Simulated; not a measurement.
# B2Mo2PrP, a composed functional: a self-consistent calculation at fixed positions

Program: an electronic-structure code (development build), plane waves with its own PAW datasets. The cell is a known structure type with other elements put in, at an estimated volume. It was generated, and needn't be a real material.

## Input

Lengths are in Å, energies in eV and positions fractional. Keys for the starting density, mixing and convergence are left out.

```yaml
crystal:
  lattice:
    - [4.061268, 0.0, 0.0]
    - [0.0, 4.061268, 0.0]
    - [0.0, 0.0, 5.21337]
  atoms:
    - { symbol: B, position: [0.5, 0.5, 0.2788] }
    - { symbol: B, position: [0.5, 0.5, 0.7212] }
    - { symbol: Mo, position: [0.0, 0.5, 0.0] }
    - { symbol: Mo, position: [0.5, 0.0, 0.0] }
    - { symbol: Pr, position: [0.0, 0.0, 0.5] }
    - { symbol: P, position: [0.0, 0.0, 0.0] }
kpoints:
  mp_grid: { grid: [5, 5, 4], shift: [0.5, 0.5, 0.0] }
magnetization:
  spin_polarized: false
scf:
  occupations: { method: fermi_dirac }
  lower_state_search: "off"
hamiltonian:
  pseudopotentials: { kind: paw }
  xc:
    exchange: { pbe: { weight: 1.0, kappa: 1.095, mu: 0.1125 } }
    correlation: lyp
basis:
  ecutwfc: 420
```

## Result

- Free energy: -17609.7272 eV per cell, -2934.9545 eV per atom (its zero depends on the PAW datasets)
- Energy extrapolated to zero smearing: -17609.5595 eV per cell
- Valence electrons: 52
- k-points at the start of the run: 18
- Spin: not polarised

Electrons near each atom are the smooth valence density's integral over a sphere (radii in Å: B 1.15, Mo 1.40, Pr 1.40, P 1.39). The spheres may overlap, only waves up to 11 Å⁻¹ are summed, and the values aren't ionic charges.

| Atom | Electrons |
|---|---|
| B 1 | 2.49 |
| B 2 | 2.49 |
| Mo 3 | 13.58 |
| Mo 4 | 13.58 |
| Pr 5 | 10.55 |
| P 6 | 7.51 |

Long-wave Fourier components of the smooth valence density, as its integral over the cell times exp(-iG·r), in electrons:

| h k l | d, Å | Re | Im |
|---|---|---|---|
| 0 0 1 | 5.213 | 15.9 | 0.00 |
| 0 1 0 | 4.061 | 6.98 | 0.00 |
| 1 0 0 | 4.061 | 6.98 | 0.00 |
| 0 1 1 | 3.204 | -3.43 | 0.00 |
| 0 1 -1 | 3.204 | -3.43 | 0.00 |
| 1 0 1 | 3.204 | -3.43 | 0.00 |
| 1 0 -1 | 3.204 | -3.43 | 0.00 |
| 1 1 0 | 2.872 | -5.42 | 0.00 |
| 1 -1 0 | 2.872 | -5.42 | 0.00 |
| 0 0 2 | 2.607 | 17.0 | 0.00 |
| 1 1 1 | 2.515 | -15.8 | 0.00 |
| 1 1 -1 | 2.515 | -15.8 | 0.00 |
| 1 -1 1 | 2.515 | -15.8 | 0.00 |
| 1 -1 -1 | 2.515 | -15.8 | 0.00 |

This state isn't known to be the ground state.
